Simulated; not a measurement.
# F6Rh2, PBE with spin-orbit coupling: a self-consistent calculation at fixed positions

Program: an electronic-structure code (development build), plane waves with its own PAW datasets. The cell matches entry 2310599 of the Crystallography Open Database, at 0.995 times its volume per atom.

## Input

Lengths are in Å, energies in eV and positions fractional. Keys for the starting density, mixing and convergence are left out.

```yaml
crystal:
  lattice:
    - [2.225036, -1.591797, -4.024202]
    - [0.0, 2.735791, -4.024202]
    - [3.095962, 1.591797, 4.024202]
  atoms:
    - { symbol: F, position: [0.917, 0.583, 0.75] }
    - { symbol: F, position: [0.25, 0.917, 0.75] }
    - { symbol: F, position: [0.583, 0.25, 0.75] }
    - { symbol: F, position: [0.083, 0.417, 0.25] }
    - { symbol: F, position: [0.75, 0.083, 0.25] }
    - { symbol: F, position: [0.417, 0.75, 0.25] }
    - { symbol: Rh, position: [0.0, 0.0, 0.0], spin: 1, spin_axis: [0.58184, 0.29915, 0.75629] }
    - { symbol: Rh, position: [0.5, 0.5, 0.5], spin: 1, spin_axis: [0.58184, 0.29915, 0.75629] }
kpoints:
  mp_grid: { grid: [5, 5, 4], shift: [0.0, 0.0, 0.5] }
magnetization:
  noncollinear: true
  spin_orbit: true
scf:
  occupations: { method: cold, width: 0.0706 }
hamiltonian:
  pseudopotentials: { kind: paw_fr }
  xc: pbe
basis:
  ecutwfc: 420
```

## Result

- Free energy: -17655.1162 eV per cell, -2206.8895 eV per atom (its zero depends on the PAW datasets)
- Energy extrapolated to zero smearing: -17655.1162 eV per cell
- Valence electrons: 76
- k-points at the start of the run: 50
- Spin: spinor wavefunctions, with every site's spin moment under 0.01 μB

Electrons near each atom are the smooth valence density's integral over a sphere (radii in Å: F 0.96, Rh 1.40). The spheres may overlap, only waves up to 11 Å⁻¹ are summed, and the values aren't ionic charges.

| Atom | Electrons |
|---|---|
| F 1 | 6.72 |
| F 2 | 6.72 |
| F 3 | 6.72 |
| F 4 | 6.72 |
| F 5 | 6.72 |
| F 6 | 6.72 |
| Rh 7 | 16.62 |
| Rh 8 | 16.62 |

Long-wave Fourier components of the smooth valence density, as its integral over the cell times exp(-iG·r), in electrons:

| h k l | d, Å | Re | Im |
|---|---|---|---|
| 1 0 -1 | 3.579 | 23.6 | 0.00 |
| 1 1 0 | 3.579 | 23.6 | 0.00 |
| 0 1 -1 | 3.579 | 23.6 | 0.00 |
| 1 0 1 | 2.641 | 18.8 | 0.00 |
| 1 1 -2 | 2.641 | 18.8 | 0.00 |
| 0 1 1 | 2.641 | 18.8 | 0.00 |
| 2 1 -1 | 2.433 | 3.15 | 0.00 |
| 1 -1 0 | 2.433 | 3.15 | 0.00 |
| 1 2 -1 | 2.433 | 3.15 | 0.00 |
| 0 0 2 | 2.259 | -10.8 | 0.00 |
| 2 1 0 | 2.142 | -22.0 | 0.00 |
| 1 -1 1 | 2.142 | 22.0 | 0.00 |
| 2 1 -2 | 2.142 | 22.0 | 0.00 |
| 1 -1 -1 | 2.142 | -22.0 | 0.00 |

This state isn't known to be the ground state.
